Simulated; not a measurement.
# Pd5ZnSe, a composed functional: a self-consistent calculation at fixed positions

Program: an electronic-structure code (development build), plane waves with its own PAW datasets. The cell is strained, with displaced atoms. It was generated, and needn't be a real material.

## Input

Lengths are in Å, energies in eV and positions fractional. Keys for the starting density, mixing and convergence are left out.

```yaml
crystal:
  lattice:
    - [3.934828, -0.039685, 0.030946]
    - [-0.039685, 4.014964, -0.041076]
    - [0.054353, -0.072145, 6.801231]
  atoms:
    - { symbol: Pd, position: [0.494177, 0.025062, 0.733023] }
    - { symbol: Pd, position: [0.009766, 0.46309, 0.718943] }
    - { symbol: Pd, position: [0.486343, 0.976213, 0.275591] }
    - { symbol: Pd, position: [0.949381, 0.509991, 0.285505] }
    - { symbol: Pd, position: [0.002632, 0.018333, 0.977515] }
    - { symbol: Zn, position: [0.511596, 0.46453, 0.991792] }
    - { symbol: Se, position: [0.930943, 0.003822, 0.517448] }
kpoints:
  mp_grid: { grid: [3, 3, 2], shift: [0, 0, 0] }
magnetization:
  spin_polarized: false
scf:
  occupations: { method: fermi_dirac }
hamiltonian:
  pseudopotentials: { kind: paw }
  xc:
    exchange: hjs_pbesol
    correlation: pbesol
    exx: { coeff: 0.192, omega: 0.249 }
basis:
  ecutwfc: 420
```

## Result

The hybrid ran on the mesh above. Its free energy and density were then corrected to a 5×5×3 mesh, by adding the change that a PBEsol run showed between the two meshes.

- Free energy: -43337.8840 eV per cell, -6191.1263 eV per atom (its zero depends on the PAW datasets)
- Valence electrons: 118
- k-points at the start of the run: 10
- Spin: not polarised

Electrons near each atom are the smooth valence density's integral over a sphere (radii in Å: Pd 1.40, Zn 1.40, Se 1.40). The spheres may overlap, only waves up to 11 Å⁻¹ are summed, and the values aren't ionic charges.

| Atom | Electrons |
|---|---|
| Pd 1 | 17.71 |
| Pd 2 | 17.63 |
| Pd 3 | 17.39 |
| Pd 4 | 17.39 |
| Pd 5 | 17.49 |
| Zn 6 | 11.37 |
| Se 7 | 15.62 |

Long-wave Fourier components of the smooth valence density, as its integral over the cell times exp(-iG·r), in electrons:

| h k l | d, Å | Re | Im |
|---|---|---|---|
| 0 0 1 | 6.800 | 1.62 | 4.66 |
| 0 1 0 | 4.014 | 17.1 | -6.52 |
| 1 0 0 | 3.934 | 14.9 | 7.52 |
| 0 1 -1 | 3.488 | -13.9 | -5.87 |
| 1 0 1 | 3.428 | -5.01 | -1.88 |
| 0 1 1 | 3.426 | 2.09 | 0.05 |
| 0 0 2 | 3.400 | -15.3 | 3.96 |
| 1 0 -1 | 3.382 | -12.0 | -7.92 |
| 1 -1 0 | 2.838 | -14.8 | 0.99 |
| 1 1 0 | 2.782 | -14.6 | -1.97 |
| 1 -1 1 | 2.643 | 11.1 | -2.66 |
| 0 1 -2 | 2.621 | 12.4 | -1.75 |
| 1 -1 -1 | 2.595 | 20.0 | -7.72 |
| 1 0 2 | 2.592 | 11.7 | 2.61 |

This state isn't known to be the ground state.
